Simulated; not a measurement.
# Mn2Cl7Rb3Si, r2SCAN: a self-consistent calculation at fixed positions

Program: an electronic-structure code (development build), plane waves with its own PAW datasets. The cell is a crystal's, with a point defect. It was generated, and needn't be a real material.

## Input

Lengths are in Å, energies in eV and positions fractional. Keys for the starting density, mixing and convergence are left out.

```yaml
crystal:
  lattice:
    - [-0.0008, 5.195379, -0.007686]
    - [5.29548, -0.0008, 0.050332]
    - [2.518042, 2.617034, -13.355843]
  atoms:
    - { symbol: Mn, position: [0.396265, 0.406421, 0.19839], spin: 4.5 }
    - { symbol: Mn, position: [0.596492, 0.598907, 0.796682], spin: 4.5 }
    - { symbol: Cl, position: [0.610451, 0.084048, 0.800661] }
    - { symbol: Cl, position: [0.090573, 0.604394, 0.797963] }
    - { symbol: Cl, position: [0.399814, 0.908754, 0.20107] }
    - { symbol: Cl, position: [0.89596, 0.415814, 0.20014] }
    - { symbol: Cl, position: [0.293574, 0.300154, 0.411227] }
    - { symbol: Cl, position: [0.702983, 0.700994, 0.592051] }
    - { symbol: Cl, position: [0.498765, 0.486304, 0.007087] }
    - { symbol: Rb, position: [0.006376, 0.995925, 0.000568] }
    - { symbol: Rb, position: [0.180595, 0.17791, 0.638729] }
    - { symbol: Rb, position: [0.816817, 0.831577, 0.360018] }
    - { symbol: Si, position: [0.71254, 0.359039, 0.562728] }
kpoints:
  mp_grid: { grid: [4, 4, 2], shift: [0.5, 0.0, 0.0] }
magnetization:
  spin_polarized: true
scf:
  occupations: { method: gaussian, width: 0.0338 }
hamiltonian:
  pseudopotentials: { kind: paw }
  xc: r2scan
total_charge: -2
basis:
  ecutwfc: 500
```

## Result

- Free energy: -25869.1740 eV per cell, -1989.9365 eV per atom (its zero depends on the PAW datasets)
- Energy extrapolated to zero smearing: -25869.1722 eV per cell
- Valence electrons: 112
- k-points at the start of the run: 16
- Spin: collinear
- Total spin moment of the cell: about -1.8 μB

Electrons near each atom are the smooth valence density's integral over a sphere (radii in Å: Mn 1.40, Cl 1.28, Rb 1.40, Si 1.40). The spheres may overlap, only waves up to 11 Å⁻¹ are summed, and the values aren't ionic charges. The spin moments are the program's own, from other spheres that don't overlap.

| Atom | Electrons | Spin moment, μB |
|---|---|---|
| Mn 1 | 13.94 | 4.00 |
| Mn 2 | 13.93 | -4.08 |
| Cl 3 | 6.27 | -0.04 |
| Cl 4 | 6.28 | -0.05 |
| Cl 5 | 6.28 | 0.03 |
| Cl 6 | 6.28 | 0.03 |
| Cl 7 | 6.24 | -0.03 |
| Cl 8 | 6.51 | -0.09 |
| Cl 9 | 6.26 | 0.01 |
| Rb 10 | 7.44 | 0.00 |
| Rb 11 | 7.59 | -0.08 |
| Rb 12 | 7.49 | -0.02 |
| Si 13 | 3.83 | -0.23 |

Long-wave Fourier components of the smooth valence density, as its integral over the cell times exp(-iG·r), in electrons:

| h k l | d, Å | Re | Im |
|---|---|---|---|
| 0 0 1 | 13.375 | 6.53 | 1.33 |
| 0 0 2 | 6.688 | -24.1 | -3.62 |
| 0 1 0 | 5.213 | -19.2 | -1.88 |
| 0 1 1 | 5.175 | -15.2 | 2.27 |
| 1 0 1 | 5.103 | -18.3 | -2.72 |
| 1 0 0 | 5.097 | -18.1 | 2.56 |
| 0 1 -1 | 4.591 | 5.35 | 1.95 |
| 0 1 2 | 4.515 | 2.44 | -0.43 |
| 1 0 2 | 4.495 | 5.39 | 1.96 |
| 1 0 -1 | 4.483 | 6.57 | -2.39 |
| 0 0 3 | 4.458 | -14.4 | 0.40 |
| 0 1 -2 | 3.800 | 23.4 | -5.12 |
| 1 0 3 | 3.733 | 21.8 | 0.16 |
| 0 1 3 | 3.728 | 25.5 | 0.24 |

This state isn't known to be the ground state.
